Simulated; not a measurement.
# Bi4Pd2Nd2, PBE: a self-consistent calculation at fixed positions

Program: an electronic-structure code (development build), plane waves with its own PAW datasets. The cell is a known structure type with other elements put in, then strained and with its atoms displaced. It was generated, and needn't be a real material.

## Input

Lengths are in Å, energies in eV and positions fractional. Keys for the starting density, mixing and convergence are left out.

```yaml
crystal:
  lattice:
    - [4.653969, 0.021966, 0.009057]
    - [0.021966, 4.682609, 0.024307]
    - [0.019794, 0.05312, 10.139041]
  atoms:
    - { symbol: Bi, position: [0.789266, 0.264668, 0.491463] }
    - { symbol: Bi, position: [0.301251, 0.717734, 0.492476] }
    - { symbol: Pd, position: [0.746338, 0.26234, 0.004435] }
    - { symbol: Pd, position: [0.185456, 0.789344, 0.004697] }
    - { symbol: Nd, position: [0.233607, 0.222527, 0.246376] }
    - { symbol: Nd, position: [0.755324, 0.774979, 0.722625] }
    - { symbol: Bi, position: [0.248801, 0.179696, 0.665366] }
    - { symbol: Bi, position: [0.686352, 0.773049, 0.343927] }
kpoints:
  mp_grid: { grid: [4, 4, 2], shift: [0.0, 0.0, 0.5] }
magnetization:
  spin_polarized: false
scf:
  occupations: { method: fermi_dirac }
  lower_state_search: "off"
hamiltonian:
  pseudopotentials: { kind: paw }
  xc: pbe
basis:
  ecutwfc: 420
```

## Result

- Free energy: -78183.7748 eV per cell, -9772.9719 eV per atom (its zero depends on the PAW datasets)
- Energy extrapolated to zero smearing: -78183.1242 eV per cell
- Valence electrons: 124
- k-points at the start of the run: 16
- Spin: not polarised

Electrons near each atom are the smooth valence density's integral over a sphere (radii in Å: Bi 1.40, Pd 1.40, Nd 1.40). The spheres may overlap, only waves up to 11 Å⁻¹ are summed, and the values aren't ionic charges.

| Atom | Electrons |
|---|---|
| Bi 1 | 13.19 |
| Bi 2 | 13.39 |
| Pd 3 | 16.93 |
| Pd 4 | 16.93 |
| Nd 5 | 11.53 |
| Nd 6 | 11.59 |
| Bi 7 | 13.11 |
| Bi 8 | 13.34 |

Long-wave Fourier components of the smooth valence density, as its integral over the cell times exp(-iG·r), in electrons:

| h k l | d, Å | Re | Im |
|---|---|---|---|
| 0 0 1 | 10.139 | -10.2 | -2.14 |
| 0 0 2 | 5.069 | 23.9 | -2.83 |
| 0 1 0 | 4.682 | 8.94 | 0.37 |
| 1 0 0 | 4.654 | 1.80 | 0.60 |
| 0 1 1 | 4.268 | 1.10 | -0.37 |
| 1 0 1 | 4.236 | 7.53 | 1.82 |
| 0 1 -1 | 4.234 | 3.19 | -5.52 |
| 1 0 -1 | 4.223 | 9.09 | -3.58 |
| 0 1 2 | 3.458 | -18.3 | -2.55 |
| 1 0 2 | 3.435 | -8.76 | -0.80 |
| 0 1 -2 | 3.422 | 7.38 | 3.55 |
| 1 0 -2 | 3.422 | 17.6 | 6.55 |
| 0 0 3 | 3.380 | 28.8 | -5.50 |
| 1 1 0 | 3.316 | 11.2 | -9.29 |

This state isn't known to be the ground state.
